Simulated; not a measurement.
# TbPt5, r2SCAN: a self-consistent calculation at fixed positions

Program: an electronic-structure code (development build), plane waves with its own PAW datasets. The cell is a known structure type with other elements put in, at an estimated volume. It was generated, and needn't be a real material.

## Input

Lengths are in Å, energies in eV and positions fractional. Keys for the starting density, mixing and convergence are left out.

```yaml
crystal:
  lattice:
    - [5.31205313, 0.0, 0.0]
    - [-2.65602656, 4.60037638, 0.0]
    - [0.0, 0.0, 4.36151012]
  atoms:
    - { symbol: Tb, position: [0.0, 0.0, 0.0] }
    - { symbol: Pt, position: [0.5, 0.0, 0.5] }
    - { symbol: Pt, position: [0.5, 0.5, 0.5] }
    - { symbol: Pt, position: [0.0, 0.5, 0.5] }
    - { symbol: Pt, position: [0.3333, 0.6667, 0.0] }
    - { symbol: Pt, position: [0.6666, 0.3333, 0.0] }
kpoints:
  mp_grid: { grid: [4, 4, 4], shift: [0.0, 0.0, 0.5] }
magnetization:
  spin_polarized: false
scf:
  occupations: { method: fermi_dirac }
  lower_state_search: standard
hamiltonian:
  pseudopotentials: { kind: paw }
  xc: r2scan
basis:
  ecutwfc: 500
```

## Result

- Free energy: -72639.7849 eV per cell, -12106.6308 eV per atom (its zero depends on the PAW datasets)
- Energy extrapolated to zero smearing: -72639.6992 eV per cell
- Valence electrons: 109
- k-points at the start of the run: 32 (the crystal's symmetry wasn't imposed)
- Spin: not polarised

Electrons near each atom are the smooth valence density's integral over a sphere (radii in Å: Tb 1.40, Pt 1.40). The spheres may overlap, only waves up to 11 Å⁻¹ are summed, and the values aren't ionic charges.

| Atom | Electrons |
|---|---|
| Tb 1 | 16.69 |
| Pt 2 | 17.23 |
| Pt 3 | 17.23 |
| Pt 4 | 17.23 |
| Pt 5 | 17.20 |
| Pt 6 | 17.20 |

Long-wave Fourier components of the smooth valence density, as its integral over the cell times exp(-iG·r), in electrons:

| h k l | d, Å | Re | Im |
|---|---|---|---|
| 0 1 0 | 4.600 | -13.9 | 0.00 |
| 1 0 0 | 4.600 | -13.9 | 0.00 |
| 1 -1 0 | 4.600 | -13.9 | 0.00 |
| 0 0 1 | 4.362 | 0.56 | 0.00 |
| 0 1 1 | 3.165 | 12.0 | 0.00 |
| 0 1 -1 | 3.165 | 12.0 | 0.00 |
| 1 0 1 | 3.165 | 12.0 | 0.00 |
| 1 0 -1 | 3.165 | 12.0 | 0.00 |
| 1 -1 1 | 3.165 | 12.0 | 0.00 |
| 1 -1 -1 | 3.165 | 12.0 | 0.00 |
| 1 1 0 | 2.656 | 19.8 | 0.01 |
| 1 -2 0 | 2.656 | 19.8 | 0.01 |
| 2 -1 0 | 2.656 | 19.8 | 0.01 |
| 0 2 0 | 2.300 | 24.9 | 0.00 |

This state isn't known to be the ground state.
